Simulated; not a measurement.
# NOCH4, revPBE0: a self-consistent calculation at fixed positions

Program: an electronic-structure code (development build), plane waves with its own PAW datasets. The system is an isolated atom, molecule or cluster in a periodic box.

## Input

Lengths are in Å, energies in eV and positions fractional. Keys for the starting density, mixing and convergence are left out.

```yaml
crystal:
  lattice:
    - [10.212398, 0.0, 0.0]
    - [0.0, 10.548321, 0.0]
    - [0.0, 0.0, 9.92836]
  atoms:
    - { symbol: "N", position: [0.47742314, 0.530813056, 0.39605494], spin: 0.0 }
    - { symbol: O, position: [0.552358003, 0.635991951, 0.403823858], spin: 1.0 }
    - { symbol: C, position: [0.525341146, 0.451159255, 0.515783098], spin: 0.0 }
    - { symbol: H, position: [0.382575837, 0.555201772, 0.418183933], spin: 0.0 }
    - { symbol: H, position: [0.497276834, 0.502062766, 0.60394506], spin: 0.0 }
    - { symbol: H, position: [0.617424163, 0.43346202, 0.507854789], spin: 0.0 }
    - { symbol: H, position: [0.459531157, 0.364008049, 0.521484113], spin: 0.0 }
kpoints:
  mp_grid: { grid: [1, 1, 1], shift: [0, 0, 0] }
magnetization:
  spin_polarized: true
scf:
  occupations: { method: fermi_dirac }
hamiltonian:
  pseudopotentials: { kind: paw }
  xc: revpbe0
basis:
  ecutwfc: 420
```

## Result

- Free energy: -1265.8557 eV per cell, -180.8365 eV per atom (its zero depends on the PAW datasets)
- Valence electrons: 19
- k-points at the start of the run: 1
- Spin: collinear
- Total spin moment of the cell: about 1.0 μB

Electrons near each atom are the smooth valence density's integral over a sphere (radii in Å: N 1.02, O 0.95, C 1.06, H 0.66). The spheres may overlap, only waves up to 11 Å⁻¹ are summed, and the values aren't ionic charges. The spin moments are the program's own, from other spheres that don't overlap.

| Atom | Electrons | Spin moment, μB |
|---|---|---|
| N 1 | 5.50 | 0.09 |
| O 2 | 5.69 | 0.42 |
| C 3 | 4.71 | 0.00 |
| H 4 | 0.96 | 0.01 |
| H 5 | 0.92 | 0.00 |
| H 6 | 1.06 | 0.00 |
| H 7 | 0.83 | 0.00 |

Long-wave Fourier components of the smooth valence density, as its integral over the cell times exp(-iG·r), in electrons:

| h k l | d, Å | Re | Im |
|---|---|---|---|
| 0 1 0 | 10.548 | -15.5 | 3.55 |
| 1 0 0 | 10.212 | -17.4 | 1.72 |
| 0 0 1 | 9.928 | -15.8 | -5.70 |
| 1 1 0 | 7.337 | 13.3 | -4.29 |
| 1 -1 0 | 7.337 | 15.1 | 2.20 |
| 0 1 1 | 7.230 | 16.3 | 1.89 |
| 0 1 -1 | 7.230 | 9.53 | -6.78 |
| 1 0 1 | 7.119 | 14.8 | 3.68 |
| 1 0 -1 | 7.119 | 14.1 | -6.75 |
| 1 1 1 | 5.901 | -14.3 | -0.10 |
| 1 1 -1 | 5.901 | -8.04 | 6.56 |
| 1 -1 1 | 5.901 | -9.41 | -5.86 |
| 1 -1 -1 | 5.901 | -15.6 | 3.36 |
| 0 2 0 | 5.274 | 7.82 | -4.13 |

This state isn't known to be the ground state.
